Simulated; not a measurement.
# Tb6P2O8, r2SCAN: a self-consistent calculation at fixed positions

Program: an electronic-structure code (development build), plane waves with its own PAW datasets. The cell is a known structure type with other elements put in, then strained and with its atoms displaced. It was generated, and needn't be a real material.

## Input

Lengths are in Å, energies in eV and positions fractional. Keys for the starting density, mixing and convergence are left out.

```yaml
crystal:
  lattice:
    - [6.971786, -0.01603, 0.001057]
    - [-0.013735, 5.888422, -0.009965]
    - [0.00084, -0.009234, 5.483679]
  atoms:
    - { symbol: Tb, position: [0.249481, 0.321372, 0.985251] }
    - { symbol: Tb, position: [0.251141, 0.672561, 0.48483] }
    - { symbol: Tb, position: [0.754946, 0.331798, 0.98365] }
    - { symbol: Tb, position: [0.746957, 0.673918, 0.486151] }
    - { symbol: Tb, position: [0.500458, 0.8497, 0.992135] }
    - { symbol: Tb, position: [0.00187, 0.160339, 0.486986] }
    - { symbol: P, position: [0.998082, 0.82601, 0.995565] }
    - { symbol: P, position: [0.497084, 0.173579, 0.509328] }
    - { symbol: O, position: [0.212725, 0.681052, 0.897116] }
    - { symbol: O, position: [0.289586, 0.311638, 0.394066] }
    - { symbol: O, position: [0.788824, 0.693951, 0.898188] }
    - { symbol: O, position: [0.708335, 0.310157, 0.395988] }
    - { symbol: O, position: [0.000258, 0.103509, 0.899416] }
    - { symbol: O, position: [0.50317, 0.896081, 0.398286] }
    - { symbol: O, position: [0.503475, 0.188105, 0.81501] }
    - { symbol: O, position: [0.005301, 0.828544, 0.318694] }
kpoints:
  mp_grid: { grid: [3, 3, 4], shift: [0.5, 0.5, 0.0] }
magnetization:
  spin_polarized: false
scf:
  occupations: { method: fermi_dirac, width: 0.0322 }
  lower_state_search: standard
hamiltonian:
  pseudopotentials: { kind: paw }
  xc: r2scan
basis:
  ecutwfc: 500
```

## Result

- Free energy: -65780.9395 eV per cell, -4111.3087 eV per atom (its zero depends on the PAW datasets)
- Energy extrapolated to zero smearing: -65780.8992 eV per cell
- Valence electrons: 172
- k-points at the start of the run: 19
- Spin: not polarised

Electrons near each atom are the smooth valence density's integral over a sphere (radii in Å: Tb 1.40, P 1.39, O 0.95). The spheres may overlap, only waves up to 11 Å⁻¹ are summed, and the values aren't ionic charges.

| Atom | Electrons |
|---|---|
| Tb 1 | 17.26 |
| Tb 2 | 17.21 |
| Tb 3 | 17.24 |
| Tb 4 | 17.20 |
| Tb 5 | 17.20 |
| Tb 6 | 17.20 |
| P 7 | 6.43 |
| P 8 | 6.58 |
| O 9 | 5.80 |
| O 10 | 5.82 |
| O 11 | 5.84 |
| O 12 | 5.81 |
| O 13 | 5.87 |
| O 14 | 5.85 |
| O 15 | 5.96 |
| O 16 | 5.89 |

Long-wave Fourier components of the smooth valence density, as its integral over the cell times exp(-iG·r), in electrons:

| h k l | d, Å | Re | Im |
|---|---|---|---|
| 1 0 0 | 6.972 | -0.01 | -0.22 |
| 0 1 0 | 5.888 | -3.68 | -0.85 |
| 0 0 1 | 5.484 | 0.01 | -0.07 |
| 1 -1 0 | 4.509 | 0.41 | 11.9 |
| 1 1 0 | 4.488 | -1.03 | -12.6 |
| 1 0 1 | 4.311 | -14.9 | -1.79 |
| 1 0 -1 | 4.309 | -14.0 | 2.41 |
| 0 1 -1 | 4.020 | -3.45 | -15.0 |
| 0 1 1 | 4.006 | 4.17 | -16.0 |
| 1 -1 1 | 3.487 | -8.78 | -1.82 |
| 2 0 0 | 3.486 | -18.9 | -0.62 |
| 1 -1 -1 | 3.478 | -10.2 | 0.59 |
| 1 1 -1 | 3.477 | -9.50 | 1.08 |
| 1 1 1 | 3.469 | -10.8 | -1.44 |

This state isn't known to be the ground state.
